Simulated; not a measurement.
# Te2Pd2, a composed functional: a self-consistent calculation at fixed positions

Program: an electronic-structure code (development build), plane waves with its own PAW datasets. The cell is disordered. It was generated, and needn't be a real material.

## Input

Lengths are in Å, energies in eV and positions fractional. Keys for the starting density, mixing and convergence are left out.

```yaml
crystal:
  lattice:
    - [4.081753, 0.311563, 0.558785]
    - [-0.0703, 5.366068, -0.800907]
    - [-0.684539, -0.348271, 4.590026]
  atoms:
    - { symbol: Te, position: [0.68066, 0.513177, 0.23562] }
    - { symbol: Te, position: [0.200933, 0.106594, 0.131844] }
    - { symbol: Pd, position: [0.175905, 0.574477, 0.785652] }
    - { symbol: Pd, position: [0.732914, 0.141078, 0.629928] }
kpoints:
  mp_grid: { grid: [4, 4, 4], shift: [0.0, 0.5, 0.5] }
magnetization:
  spin_polarized: false
scf:
  occupations: { method: fermi_dirac }
  lower_state_search: "off"
hamiltonian:
  pseudopotentials: { kind: paw }
  xc: { exchange: r2scan, correlation: pbe }
basis:
  ecutwfc: 500
```

## Result

- Free energy: -27958.1081 eV per cell, -6989.5270 eV per atom (its zero depends on the PAW datasets)
- Energy extrapolated to zero smearing: -27958.0657 eV per cell
- Valence electrons: 68
- k-points at the start of the run: 32
- Spin: not polarised

Electrons near each atom are the smooth valence density's integral over a sphere (radii in Å: Te 1.40, Pd 1.40). The spheres may overlap, only waves up to 11 Å⁻¹ are summed, and the values aren't ionic charges.

| Atom | Electrons |
|---|---|
| Te 1 | 13.94 |
| Te 2 | 13.94 |
| Pd 3 | 17.02 |
| Pd 4 | 17.03 |

Long-wave Fourier components of the smooth valence density, as its integral over the cell times exp(-iG·r), in electrons:

| h k l | d, Å | Re | Im |
|---|---|---|---|
| 0 1 0 | 5.292 | -6.81 | -12.0 |
| 0 0 1 | 4.542 | 2.57 | 3.92 |
| 1 0 0 | 4.128 | 3.48 | 0.87 |
| 0 1 -1 | 3.889 | -1.27 | 5.06 |
| 1 1 0 | 3.318 | 8.81 | 2.51 |
| 1 -1 0 | 3.195 | -7.08 | -0.08 |
| 0 1 1 | 3.127 | -5.52 | 2.72 |
| 1 0 -1 | 3.068 | 0.01 | -22.0 |
| 1 0 1 | 3.042 | 7.23 | -9.61 |
| 1 1 -1 | 2.883 | 24.1 | -14.5 |
| 1 -1 1 | 2.781 | -12.2 | -31.5 |
| 0 2 0 | 2.646 | 14.1 | -28.1 |
| 0 2 -1 | 2.539 | -3.42 | 4.39 |
| 1 1 1 | 2.513 | -34.0 | -3.75 |

This state isn't known to be the ground state.
